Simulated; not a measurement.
# Tb2Na6O8, PBE: a self-consistent calculation at fixed positions

Program: an electronic-structure code (development build), plane waves with its own PAW datasets. The cell is a known structure type with other elements put in, then strained and with its atoms displaced. It was generated, and needn't be a real material.

## Input

Lengths are in Å, energies in eV and positions fractional. Keys for the starting density, mixing and convergence are left out.

```yaml
crystal:
  lattice:
    - [0.039993, 5.02149, 3.342043]
    - [-0.030228, -5.04581, 3.377272]
    - [6.886956, 0.060639, -3.349892]
  atoms:
    - { symbol: Tb, position: [0.137784, 0.131979, 0.235717] }
    - { symbol: Tb, position: [0.907747, 0.899528, 0.771277] }
    - { symbol: Na, position: [0.677888, 0.668512, 0.258694] }
    - { symbol: Na, position: [0.312678, 0.363187, 0.771125] }
    - { symbol: Na, position: [0.486202, 0.073987, 0.002394] }
    - { symbol: Na, position: [0.980171, 0.482423, 0.006837] }
    - { symbol: Na, position: [0.784256, 0.211108, 0.496804] }
    - { symbol: Na, position: [0.264603, 0.752481, 0.531574] }
    - { symbol: O, position: [0.743679, 0.743395, 0.015518] }
    - { symbol: O, position: [0.235224, 0.222129, 0.97315] }
    - { symbol: O, position: [0.483375, 0.516697, 0.515897] }
    - { symbol: O, position: [0.015734, 0.040378, 0.515158] }
    - { symbol: O, position: [0.376974, 0.868378, 0.307538] }
    - { symbol: O, position: [0.623119, 0.094774, 0.740791] }
    - { symbol: O, position: [0.901363, 0.404475, 0.299693] }
    - { symbol: O, position: [0.119589, 0.640818, 0.694592] }
kpoints:
  mp_grid: { grid: [4, 4, 3], shift: [0.5, 0.0, 0.5] }
magnetization:
  spin_polarized: false
scf:
  occupations: { method: fermi_dirac }
  lower_state_search: "off"
hamiltonian:
  pseudopotentials: { kind: paw }
  xc: pbe
basis:
  ecutwfc: 420
```

## Result

- Free energy: -33337.6091 eV per cell, -2083.6006 eV per atom (its zero depends on the PAW datasets)
- Energy extrapolated to zero smearing: -33336.7738 eV per cell
- Valence electrons: 140
- k-points at the start of the run: 24
- Spin: not polarised

Electrons near each atom are the smooth valence density's integral over a sphere (radii in Å: Tb 1.40, Na 1.40, O 0.95). The spheres may overlap, only waves up to 11 Å⁻¹ are summed, and the values aren't ionic charges.

| Atom | Electrons |
|---|---|
| Tb 1 | 16.73 |
| Tb 2 | 16.93 |
| Na 3 | 8.47 |
| Na 4 | 8.65 |
| Na 5 | 8.53 |
| Na 6 | 8.31 |
| Na 7 | 8.69 |
| Na 8 | 9.20 |
| O 9 | 5.51 |
| O 10 | 5.72 |
| O 11 | 5.42 |
| O 12 | 5.55 |
| O 13 | 5.41 |
| O 14 | 5.46 |
| O 15 | 5.44 |
| O 16 | 5.49 |

Long-wave Fourier components of the smooth valence density, as its integral over the cell times exp(-iG·r), in electrons:

| h k l | d, Å | Re | Im |
|---|---|---|---|
| 0 0 1 | 6.891 | -1.83 | 2.73 |
| 0 1 -1 | 5.204 | 9.15 | -9.51 |
| 0 1 0 | 5.184 | 16.1 | -4.07 |
| 1 0 0 | 5.183 | 18.4 | -4.99 |
| 1 0 -1 | 5.146 | 3.84 | -0.46 |
| 1 -1 0 | 5.033 | 16.4 | 2.50 |
| 1 -1 1 | 4.092 | 6.80 | -10.0 |
| 1 -1 -1 | 4.038 | 12.4 | -9.67 |
| 0 1 -2 | 3.563 | -13.7 | -6.22 |
| 1 0 1 | 3.562 | -1.43 | 3.31 |
| 0 1 1 | 3.544 | -4.93 | -2.87 |
| 1 0 -2 | 3.527 | -7.33 | 3.59 |
| 0 0 2 | 3.446 | -8.17 | 1.63 |
| 1 1 -1 | 3.360 | 8.34 | -5.55 |

This state isn't known to be the ground state.
